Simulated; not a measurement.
# MnSnIr, LDA: a self-consistent calculation at fixed positions

Program: an electronic-structure code (development build), plane waves with its own PAW datasets. The cell is strained, with displaced atoms. It was generated, and needn't be a real material.

## Input

Lengths are in Å, energies in eV and positions fractional. Keys for the starting density, mixing and convergence are left out.

```yaml
crystal:
  lattice:
    - [0.007284, 3.118386, 3.172401]
    - [3.177084, -0.0046, 3.184285]
    - [3.156341, 3.109528, 0.016142]
  atoms:
    - { symbol: Mn, position: [0.006779, 0.984786, 0.982412], spin: 4.5, spin_axis: [1.0, 0.0, 0.0] }
    - { symbol: Sn, position: [0.186142, 0.211557, 0.337596] }
    - { symbol: Ir, position: [0.500169, 0.458277, 0.518107], spin: 1, spin_axis: [1.0, 0.0, 0.0] }
kpoints:
  mp_grid: { grid: [5, 5, 5], shift: [0.5, 0.0, 0.0] }
magnetization:
  noncollinear: true
  spin_orbit: false
  spin_spiral: { q: [0.5, 0.0, 0.0] }
scf:
  occupations: { method: fermi_dirac, width: 0.0205 }
hamiltonian:
  pseudopotentials: { kind: paw }
  xc: lda
basis:
  ecutwfc: 420
```

## Result

- Free energy: -21381.5720 eV per cell, -7127.1907 eV per atom (its zero depends on the PAW datasets)
- Energy extrapolated to zero smearing: -21381.5707 eV per cell
- Valence electrons: 46
- k-points at the start of the run: 63
- Spin: spinor wavefunctions

Electrons near each atom are the smooth valence density's integral over a sphere (radii in Å: Mn 1.40, Sn 1.40, Ir 1.40). The spheres may overlap, only waves up to 11 Å⁻¹ are summed, and the values aren't ionic charges. The spin moments are the program's own, under a smooth weight round each atom that overlaps its neighbours', so an atom can show some of a neighbour's spin and they needn't add up to the total. Each is in the spiral's frame at its atom.

| Atom | Electrons | Spin moment (x, y, z), μB |
|---|---|---|
| Mn 1 | 14.16 | 3.39, 0.00, 0.00 |
| Sn 2 | 12.64 | 0.02, -0.01, 0.00 |
| Ir 3 | 15.85 | -0.01, -0.04, 0.00 |

Long-wave Fourier components of the smooth valence density, as the integral over the cell of the density times exp(-iG·r), in electrons:

| h k l | d, Å | Re | Im |
|---|---|---|---|
| 0 1 0 | 3.651 | 2.34 | -11.1 |
| 1 1 1 | 3.644 | -1.16 | 9.52 |
| 1 0 0 | 3.633 | 3.39 | -9.10 |
| 0 0 1 | 3.619 | -5.18 | -5.34 |
| 1 1 0 | 3.170 | 13.9 | -1.92 |
| 0 1 1 | 3.163 | 12.6 | 6.38 |
| 1 0 1 | 3.116 | 12.4 | 0.81 |
| 1 2 1 | 2.249 | 20.2 | 6.90 |
| 1 0 -1 | 2.229 | 18.4 | 4.34 |
| 1 -1 0 | 2.225 | 20.7 | -1.98 |
| 2 1 1 | 2.224 | 20.3 | 4.81 |
| 0 1 -1 | 2.221 | 18.7 | 6.59 |
| 1 1 2 | 2.215 | 20.0 | -0.15 |
| 1 2 0 | 1.913 | -1.18 | 1.47 |

This state isn't known to be the ground state.
